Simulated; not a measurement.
# Li2Co2F8As, PBE: a self-consistent calculation at fixed positions

Program: an electronic-structure code (development build), plane waves with its own PAW datasets. The cell is a crystal's, with a point defect. It was generated, and needn't be a real material.

## Input

Lengths are in Å, energies in eV and positions fractional. Keys for the starting density, mixing and convergence are left out.

```yaml
crystal:
  lattice:
    - [5.748725, -0.070429, 0.095505]
    - [-0.060268, 4.938979, -0.23556]
    - [-2.318489, -0.226477, 5.267473]
  atoms:
    - { symbol: Li, position: [0.514028, 0.522185, 0.012646] }
    - { symbol: Li, position: [0.484074, 0.99808, 0.495955] }
    - { symbol: Co, position: [0.994148, 0.004335, 0.01042] }
    - { symbol: Co, position: [0.998285, 0.497865, 0.496491] }
    - { symbol: F, position: [0.853567, 0.791325, 0.653793] }
    - { symbol: F, position: [0.134289, 0.293665, 0.826834] }
    - { symbol: F, position: [0.14852, 0.210732, 0.329392] }
    - { symbol: F, position: [0.839661, 0.71415, 0.157038] }
    - { symbol: F, position: [0.328401, 0.69828, 0.622613] }
    - { symbol: F, position: [0.672048, 0.179828, 0.874138] }
    - { symbol: F, position: [0.681884, 0.30152, 0.383708] }
    - { symbol: F, position: [0.327339, 0.826683, 0.112541] }
    - { symbol: As, position: [0.100723, 0.521474, 0.101493] }
kpoints:
  mp_grid: { grid: [4, 4, 4], shift: [0.5, 0.5, 0.5] }
magnetization:
  spin_polarized: false
scf:
  occupations: { method: fermi_dirac }
  lower_state_search: "off"
hamiltonian:
  pseudopotentials: { kind: paw }
  xc: pbe
basis:
  ecutwfc: 420
```

## Result

- Free energy: -21983.5193 eV per cell, -1691.0399 eV per atom (its zero depends on the PAW datasets)
- Energy extrapolated to zero smearing: -21983.3833 eV per cell
- Valence electrons: 111
- k-points at the start of the run: 32
- Spin: not polarised

Electrons near each atom are the smooth valence density's integral over a sphere (radii in Å: Li 1.40, Co 1.39, F 0.96, As 1.40). The spheres may overlap, only waves up to 11 Å⁻¹ are summed, and the values aren't ionic charges.

| Atom | Electrons |
|---|---|
| Li 1 | 3.04 |
| Li 2 | 2.93 |
| Co 3 | 17.02 |
| Co 4 | 16.89 |
| F 5 | 6.68 |
| F 6 | 6.72 |
| F 7 | 6.75 |
| F 8 | 6.75 |
| F 9 | 6.69 |
| F 10 | 6.68 |
| F 11 | 6.69 |
| F 12 | 6.73 |
| As 13 | 14.45 |

Long-wave Fourier components of the smooth valence density, as its integral over the cell times exp(-iG·r), in electrons:

| h k l | d, Å | Re | Im |
|---|---|---|---|
| 1 0 0 | 5.293 | 39.3 | -5.84 |
| 0 0 1 | 5.287 | 9.76 | -8.37 |
| 0 1 0 | 4.921 | -10.5 | 1.32 |
| 1 0 -1 | 4.790 | 11.6 | 1.47 |
| 0 1 -1 | 3.786 | 17.9 | -4.21 |
| 1 -1 0 | 3.717 | -11.9 | 6.87 |
| 1 1 0 | 3.500 | -7.16 | 5.73 |
| 1 1 -1 | 3.488 | 23.9 | 0.86 |
| 0 1 1 | 3.443 | 18.2 | 7.03 |
| 1 -1 -1 | 3.379 | 24.6 | 1.37 |
| 1 0 1 | 3.173 | 2.92 | -10.1 |
| 2 0 -1 | 2.854 | 7.95 | -6.33 |
| 1 0 -2 | 2.851 | 25.6 | 7.87 |
| 1 -1 1 | 2.787 | 11.3 | 7.75 |

This state isn't known to be the ground state.
